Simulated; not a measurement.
# Zr2Ga4, r2SCAN: a self-consistent calculation at fixed positions

Program: an electronic-structure code (development build), plane waves with its own PAW datasets. The cell is a crystal's, with a point defect. It was generated, and needn't be a real material.

## Input

Lengths are in Å, energies in eV and positions fractional. Keys for the starting density, mixing and convergence are left out.

```yaml
crystal:
  lattice:
    - [0.05937, 4.067312, -0.012995]
    - [6.615377, -1.937822, 0.015943]
    - [-0.006041, 0.013414, -4.065909]
  atoms:
    - { symbol: Zr, position: [0.960383, 0.986518, 0.978006] }
    - { symbol: Ga, position: [0.168947, 0.379046, 0.517775] }
    - { symbol: Ga, position: [0.842123, 0.649432, 0.460005] }
    - { symbol: Ga, position: [0.435262, 0.960084, 0.514846] }
    - { symbol: Zr, position: [0.320064, 0.697681, 0.939998] }
    - { symbol: Ga, position: [0.645617, 0.275572, 0.970001] }
kpoints:
  mp_grid: { grid: [5, 3, 5], shift: [0.5, 0.0, 0.0] }
magnetization:
  spin_polarized: false
scf:
  occupations: { method: fermi_dirac }
  lower_state_search: "off"
hamiltonian:
  pseudopotentials: { kind: paw }
  xc: r2scan
basis:
  ecutwfc: 500
```

## Result

- Free energy: -23551.8144 eV per cell, -3925.3024 eV per atom (its zero depends on the PAW datasets)
- Energy extrapolated to zero smearing: -23551.7635 eV per cell
- Valence electrons: 76
- k-points at the start of the run: 38
- Spin: not polarised

Electrons near each atom are the smooth valence density's integral over a sphere (radii in Å: Zr 1.40, Ga 1.40). The spheres may overlap, only waves up to 11 Å⁻¹ are summed, and the values aren't ionic charges.

| Atom | Electrons |
|---|---|
| Zr 1 | 10.21 |
| Ga 2 | 12.00 |
| Ga 3 | 12.21 |
| Ga 4 | 12.35 |
| Zr 5 | 10.31 |
| Ga 6 | 11.96 |

Long-wave Fourier components of the smooth valence density, as its integral over the cell times exp(-iG·r), in electrons:

| h k l | d, Å | Re | Im |
|---|---|---|---|
| 0 1 0 | 6.643 | 0.88 | 3.17 |
| 0 0 1 | 4.066 | -5.43 | 5.59 |
| 1 0 0 | 3.920 | -0.91 | -1.34 |
| 1 -1 0 | 3.857 | -9.00 | -2.23 |
| 0 1 -1 | 3.473 | 4.73 | -7.54 |
| 0 1 1 | 3.463 | 8.21 | -4.79 |
| 0 2 0 | 3.321 | -1.89 | 5.18 |
| 1 1 0 | 3.039 | -5.56 | 2.26 |
| 1 -2 0 | 2.953 | -7.09 | -3.42 |
| 1 0 1 | 2.830 | 0.35 | 4.96 |
| 1 0 -1 | 2.814 | -6.42 | 10.1 |
| 1 -1 1 | 2.808 | -3.96 | -4.19 |
| 1 -1 -1 | 2.788 | 2.44 | 2.12 |
| 0 2 -1 | 2.576 | -9.04 | -3.02 |

This state isn't known to be the ground state.
